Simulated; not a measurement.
# SnH6K2O6, PBE: a self-consistent calculation at fixed positions

Program: an electronic-structure code (development build), plane waves with its own PAW datasets. The cell is a known structure type with other elements put in, at an estimated volume, with no exact symmetry. It was generated, and needn't be a real material.

## Input

Lengths are in Å, energies in eV and positions fractional. Keys for the starting density, mixing and convergence are left out.

```yaml
crystal:
  lattice:
    - [3.26834632, 1.92710577, 4.24965826]
    - [-3.22874687, 1.94740914, 4.21035879]
    - [0.03738321, -3.74752577, 4.17386148]
  atoms:
    - { symbol: Sn, position: [0.999447, 0.002023, 0.012017] }
    - { symbol: H, position: [0.23658, 0.354967, 0.800892] }
    - { symbol: H, position: [0.809702, 0.242722, 0.351778] }
    - { symbol: H, position: [0.358707, 0.798663, 0.236435] }
    - { symbol: H, position: [0.763685, 0.647514, 0.194064] }
    - { symbol: H, position: [0.202743, 0.767847, 0.630407] }
    - { symbol: H, position: [0.643268, 0.203142, 0.762565] }
    - { symbol: K, position: [0.280768, 0.30189, 0.284322] }
    - { symbol: K, position: [0.702724, 0.717432, 0.718482] }
    - { symbol: O, position: [0.29596, 0.1753, 0.787068] }
    - { symbol: O, position: [0.795984, 0.290264, 0.172466] }
    - { symbol: O, position: [0.171321, 0.804433, 0.28962] }
    - { symbol: O, position: [0.68882, 0.826022, 0.209452] }
    - { symbol: O, position: [0.208025, 0.701767, 0.816493] }
    - { symbol: O, position: [0.819117, 0.207998, 0.689151] }
kpoints:
  mp_grid: { grid: [4, 4, 4], shift: [0.5, 0.0, 0.0] }
magnetization:
  spin_polarized: false
scf:
  occupations: { method: fermi_dirac, width: 0.0934 }
hamiltonian:
  pseudopotentials: { kind: paw }
  xc: pbe
basis:
  ecutwfc: 420
```

## Result

- Free energy: -12604.3338 eV per cell, -840.2889 eV per atom (its zero depends on the PAW datasets)
- Energy extrapolated to zero smearing: -12604.3338 eV per cell
- Valence electrons: 74
- k-points at the start of the run: 32
- Spin: not polarised

Electrons near each atom are the smooth valence density's integral over a sphere (radii in Å: Sn 1.40, H 0.66, K 1.40, O 0.95). The spheres may overlap, only waves up to 11 Å⁻¹ are summed, and the values aren't ionic charges.

| Atom | Electrons |
|---|---|
| Sn 1 | 12.87 |
| H 2 | 1.05 |
| H 3 | 1.04 |
| H 4 | 0.98 |
| H 5 | 1.06 |
| H 6 | 0.99 |
| H 7 | 1.10 |
| K 8 | 7.86 |
| K 9 | 7.87 |
| O 10 | 5.86 |
| O 11 | 5.91 |
| O 12 | 5.89 |
| O 13 | 5.84 |
| O 14 | 5.83 |
| O 15 | 5.85 |

Long-wave Fourier components of the smooth valence density, as its integral over the cell times exp(-iG·r), in electrons:

| h k l | d, Å | Re | Im |
|---|---|---|---|
| 1 0 0 | 5.178 | 11.7 | -0.20 |
| 0 1 0 | 5.161 | 12.4 | -0.16 |
| 0 0 1 | 5.145 | 11.9 | -0.78 |
| 1 1 0 | 4.268 | 8.73 | -0.53 |
| 1 0 1 | 4.215 | 8.19 | -1.46 |
| 1 1 1 | 4.210 | 11.5 | -1.17 |
| 0 1 1 | 4.158 | 8.04 | -0.41 |
| 0 1 -1 | 3.282 | 8.60 | 0.99 |
| 1 0 -1 | 3.264 | 8.37 | 1.16 |
| 1 -1 0 | 3.248 | 8.33 | 1.59 |
| 1 1 -1 | 2.785 | 5.50 | 0.57 |
| 2 1 1 | 2.778 | 4.45 | -1.72 |
| 1 -1 1 | 2.760 | 6.48 | -0.60 |
| 1 2 1 | 2.756 | 3.94 | -1.95 |

This state isn't known to be the ground state.
